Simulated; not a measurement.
# S4Nb2Na2, a composed functional: a self-consistent calculation at fixed positions

Program: an electronic-structure code (development build), plane waves with its own PAW datasets. The cell is a known structure type with other elements put in, at an estimated volume. It was generated, and needn't be a real material.

## Input

Lengths are in Å, energies in eV and positions fractional. Keys for the starting density, mixing and convergence are left out.

```yaml
crystal:
  lattice:
    - [1.693536, 2.933286, 0.0]
    - [-1.693536, 2.933286, 0.0]
    - [0.0, 0.0, 14.972885]
  atoms:
    - { symbol: S, position: [0.3333, 0.3334, 0.141] }
    - { symbol: S, position: [0.6666, 0.6667, 0.641] }
    - { symbol: S, position: [0.3333, 0.3334, 0.359] }
    - { symbol: S, position: [0.6667, 0.6667, 0.859] }
    - { symbol: Nb, position: [0.0, 0.0, 0.25] }
    - { symbol: Nb, position: [0.0, 0.0, 0.75] }
    - { symbol: Na, position: [0.0, 0.0, 0.0] }
    - { symbol: Na, position: [0.0, 0.0, 0.5] }
kpoints:
  mp_grid: { grid: [6, 6, 2], shift: [0.0, 0.0, 0.5] }
magnetization:
  spin_polarized: false
scf:
  occupations: { method: fermi_dirac }
  lower_state_search: "off"
hamiltonian:
  pseudopotentials: { kind: paw }
  xc: { exchange: r2scan, correlation: pbe }
total_charge: -2
basis:
  ecutwfc: 500
```

## Result

- Free energy: -15716.9677 eV per cell, -1964.6210 eV per atom (its zero depends on the PAW datasets)
- Energy extrapolated to zero smearing: -15716.9028 eV per cell
- Valence electrons: 70
- k-points at the start of the run: 21
- Spin: not polarised

Electrons near each atom are the smooth valence density's integral over a sphere (radii in Å: S 1.32, Nb 1.40, Na 1.40). The spheres may overlap, only waves up to 11 Å⁻¹ are summed, and the values aren't ionic charges.

| Atom | Electrons |
|---|---|
| S 1 | 5.64 |
| S 2 | 5.64 |
| S 3 | 5.64 |
| S 4 | 5.64 |
| Nb 5 | 11.51 |
| Nb 6 | 11.51 |
| Na 7 | 8.41 |
| Na 8 | 8.41 |

Long-wave Fourier components of the smooth valence density, as its integral over the cell times exp(-iG·r), in electrons:

| h k l | d, Å | Re | Im |
|---|---|---|---|
| 0 0 2 | 7.486 | -10.6 | 0.00 |
| 0 0 4 | 3.743 | 17.7 | 0.00 |
| 0 1 0 | 2.933 | 21.2 | 0.00 |
| 1 0 0 | 2.933 | 21.2 | 0.00 |
| 1 1 0 | 2.933 | 21.2 | 0.00 |
| 0 1 1 | 2.879 | -6.60 | 0.00 |
| 0 1 -1 | 2.879 | 6.60 | 0.00 |
| 1 0 1 | 2.879 | -6.60 | 0.00 |
| 1 0 -1 | 2.879 | 6.61 | 0.00 |
| 1 1 1 | 2.879 | 6.60 | 0.00 |
| 1 1 -1 | 2.879 | -6.61 | 0.00 |
| 0 1 2 | 2.731 | 1.53 | 0.00 |
| 0 1 -2 | 2.731 | 1.53 | 0.00 |
| 1 0 2 | 2.731 | 1.53 | 0.00 |

This state isn't known to be the ground state.
